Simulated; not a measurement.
# Li4S2, r2SCAN: a self-consistent calculation at fixed positions

Program: an electronic-structure code (development build), plane waves with its own PAW datasets. The cell is strained, with displaced atoms. It was generated, and needn't be a real material.

## Input

Lengths are in Å, energies in eV and positions fractional. Keys for the starting density, mixing and convergence are left out.

```yaml
crystal:
  lattice:
    - [-2.835488, 0.134849, 2.823915]
    - [2.959637, 0.025037, 2.948064]
    - [-0.109812, 6.059262, 0.159887]
  atoms:
    - { symbol: Li, position: [0.009779, 0.477384, 0.262379] }
    - { symbol: Li, position: [0.49306, 0.017274, 0.741346] }
    - { symbol: Li, position: [0.951869, 0.492928, 0.753939] }
    - { symbol: Li, position: [0.481903, 0.981094, 0.245291] }
    - { symbol: S, position: [0.054888, 0.005438, 0.004244] }
    - { symbol: S, position: [0.536169, 0.51764, 0.509141] }
kpoints:
  mp_grid: { grid: [5, 4, 3], shift: [0.0, 0.0, 0.0] }
magnetization:
  spin_polarized: false
scf:
  occupations: { method: fermi_dirac }
  lower_state_search: "off"
hamiltonian:
  pseudopotentials: { kind: paw }
  xc: r2scan
basis:
  ecutwfc: 500
```

## Result

- Free energy: -2640.7746 eV per cell, -440.1291 eV per atom (its zero depends on the PAW datasets)
- Energy extrapolated to zero smearing: -2640.7746 eV per cell
- Valence electrons: 24
- k-points at the start of the run: 31
- Spin: not polarised

Electrons near each atom are the smooth valence density's integral over a sphere (radii in Å: Li 1.40, S 1.32). The spheres may overlap, only waves up to 11 Å⁻¹ are summed, and the values aren't ionic charges.

| Atom | Electrons |
|---|---|
| Li 1 | 2.76 |
| Li 2 | 2.83 |
| Li 3 | 2.77 |
| Li 4 | 2.76 |
| S 5 | 5.39 |
| S 6 | 5.41 |

Long-wave Fourier components of the smooth valence density, as its integral over the cell times exp(-iG·r), in electrons:

| h k l | d, Å | Re | Im |
|---|---|---|---|
| 0 0 1 | 6.049 | -0.17 | 0.16 |
| 0 1 0 | 4.177 | 0.02 | -0.06 |
| 1 0 0 | 3.995 | -0.22 | -0.29 |
| 0 1 1 | 3.457 | 7.05 | -0.78 |
| 1 0 1 | 3.438 | 5.47 | -2.30 |
| 0 1 -1 | 3.418 | 6.48 | -0.15 |
| 1 0 -1 | 3.238 | 6.66 | -1.41 |
| 0 0 2 | 3.025 | -1.87 | -0.41 |
| 1 -1 0 | 2.894 | -2.24 | -1.45 |
| 1 1 0 | 2.881 | -2.41 | -2.85 |
| 1 1 1 | 2.659 | 0.06 | 0.00 |
| 1 -1 1 | 2.651 | 1.11 | -0.29 |
| 1 -1 -1 | 2.572 | -1.00 | -0.47 |
| 1 1 -1 | 2.547 | 0.14 | -0.20 |

This state isn't known to be the ground state.
